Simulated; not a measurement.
# F6AuO2, r2SCAN: a self-consistent calculation at fixed positions

Program: an electronic-structure code (development build), plane waves with its own PAW datasets. The cell is strained, with displaced atoms. It was generated, and needn't be a real material.

## Input

Lengths are in Å, energies in eV and positions fractional. Keys for the starting density, mixing and convergence are left out.

```yaml
crystal:
  lattice:
    - [4.952787, 0.01279, 0.00553]
    - [-1.028472, 4.851367, 0.0081]
    - [-0.057708, -1.009753, 4.882263]
  atoms:
    - { symbol: F, position: [0.083889, 0.774531, 0.672558] }
    - { symbol: F, position: [0.90125, 0.216866, 0.30518] }
    - { symbol: F, position: [0.315784, 0.941849, 0.217908] }
    - { symbol: F, position: [0.702028, 0.036817, 0.787686] }
    - { symbol: Au, position: [0.009508, 0.007058, 0.016784] }
    - { symbol: O, position: [0.567964, 0.429771, 0.539342] }
    - { symbol: O, position: [0.457559, 0.561, 0.436167] }
    - { symbol: F, position: [0.222567, 0.326483, 0.918292] }
    - { symbol: F, position: [0.780817, 0.665371, 0.071844] }
kpoints:
  mp_grid: { grid: [4, 4, 4], shift: [0.5, 0.5, 0.5] }
magnetization:
  spin_polarized: false
scf:
  occupations: { method: cold, width: 0.0359 }
  lower_state_search: "off"
hamiltonian:
  pseudopotentials: { kind: paw }
  xc: r2scan
basis:
  ecutwfc: 500
```

## Result

- Free energy: -19142.1050 eV per cell, -2126.9006 eV per atom (its zero depends on the PAW datasets)
- Energy extrapolated to zero smearing: -19142.1034 eV per cell
- Valence electrons: 73
- k-points at the start of the run: 32
- Spin: not polarised

Electrons near each atom are the smooth valence density's integral over a sphere (radii in Å: F 0.96, Au 1.40, O 0.95). The spheres may overlap, only waves up to 11 Å⁻¹ are summed, and the values aren't ionic charges.

| Atom | Electrons |
|---|---|
| F 1 | 6.65 |
| F 2 | 6.80 |
| F 3 | 6.67 |
| F 4 | 6.66 |
| Au 5 | 18.96 |
| O 6 | 6.05 |
| O 7 | 6.05 |
| F 8 | 6.70 |
| F 9 | 6.68 |

Long-wave Fourier components of the smooth valence density, as the integral over the cell of the density times exp(-iG·r), in electrons:

| h k l | d, Å | Re | Im |
|---|---|---|---|
| 0 0 1 | 4.884 | 14.4 | -2.33 |
| 1 0 0 | 4.841 | 14.1 | 0.57 |
| 0 1 0 | 4.755 | 14.0 | -0.16 |
| 1 -1 0 | 3.819 | 17.3 | -0.48 |
| 0 1 -1 | 3.811 | 19.0 | 0.02 |
| 1 0 -1 | 3.533 | 18.2 | -0.84 |
| 1 0 1 | 3.351 | 16.3 | -0.83 |
| 1 -1 1 | 3.200 | 13.3 | 1.10 |
| 0 1 1 | 3.110 | 14.3 | -1.64 |
| 1 1 0 | 3.083 | 16.1 | -1.23 |
| 1 -1 -1 | 2.848 | 13.4 | 1.28 |
| 1 1 -1 | 2.824 | 10.4 | 1.36 |
| 0 0 2 | 2.442 | 5.00 | -1.36 |
| 1 1 1 | 2.433 | -25.3 | -3.75 |

This state isn't known to be the ground state.
